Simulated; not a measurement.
# LuTl3, a composed functional: a self-consistent calculation at fixed positions

Program: an electronic-structure code (development build), plane waves with its own PAW datasets. The cell is a known structure type with other elements put in, at an estimated volume. It was generated, and needn't be a real material.

## Input

Lengths are in Å, energies in eV and positions fractional. Keys for the starting density, mixing and convergence are left out.

```yaml
crystal:
  lattice:
    - [4.722587, 0.0, 0.0]
    - [0.0, 4.722587, 0.0]
    - [0.0, 0.0, 4.722587]
  atoms:
    - { symbol: Lu, position: [0.0, 0.0, 0.0] }
    - { symbol: Tl, position: [0.0, 0.5, 0.5] }
    - { symbol: Tl, position: [0.5, 0.0, 0.5] }
    - { symbol: Tl, position: [0.5, 0.5, 0.0] }
kpoints:
  mp_grid: { grid: [4, 4, 4], shift: [0.5, 0.5, 0.5] }
magnetization:
  spin_polarized: false
scf:
  occupations: { method: fermi_dirac }
  lower_state_search: "off"
hamiltonian:
  pseudopotentials: { kind: paw }
  xc: { exchange: r2scan, correlation: pbesol }
basis:
  ecutwfc: 500
```

## Result

- Free energy: -49174.8403 eV per cell, -12293.7101 eV per atom (its zero depends on the PAW datasets)
- Energy extrapolated to zero smearing: -49174.7905 eV per cell
- Valence electrons: 64
- k-points at the start of the run: 4
- Spin: not polarised

Electrons near each atom are the smooth valence density's integral over a sphere (radii in Å: Lu 1.40, Tl 1.40). The spheres may overlap, only waves up to 11 Å⁻¹ are summed, and the values aren't ionic charges.

| Atom | Electrons |
|---|---|
| Lu 1 | 22.73 |
| Tl 2 | 11.35 |
| Tl 3 | 11.35 |
| Tl 4 | 11.35 |

Long-wave Fourier components of the smooth valence density, as its integral over the cell times exp(-iG·r), in electrons:

| h k l | d, Å | Re | Im |
|---|---|---|---|
| 0 0 1 | 4.723 | 11.1 | 0.00 |
| 0 1 0 | 4.723 | 11.1 | 0.00 |
| 1 0 0 | 4.723 | 11.1 | 0.00 |
| 0 1 1 | 3.339 | 10.3 | 0.00 |
| 0 1 -1 | 3.339 | 10.3 | 0.00 |
| 1 0 1 | 3.339 | 10.3 | 0.00 |
| 1 0 -1 | 3.339 | 10.3 | 0.00 |
| 1 1 0 | 3.339 | 10.3 | 0.00 |
| 1 -1 0 | 3.339 | 10.3 | 0.00 |
| 1 1 1 | 2.727 | 34.7 | 0.00 |
| 1 1 -1 | 2.727 | 34.7 | 0.00 |
| 1 -1 1 | 2.727 | 34.7 | 0.00 |
| 1 -1 -1 | 2.727 | 34.7 | 0.00 |
| 0 0 2 | 2.361 | 29.8 | 0.00 |

This state isn't known to be the ground state.
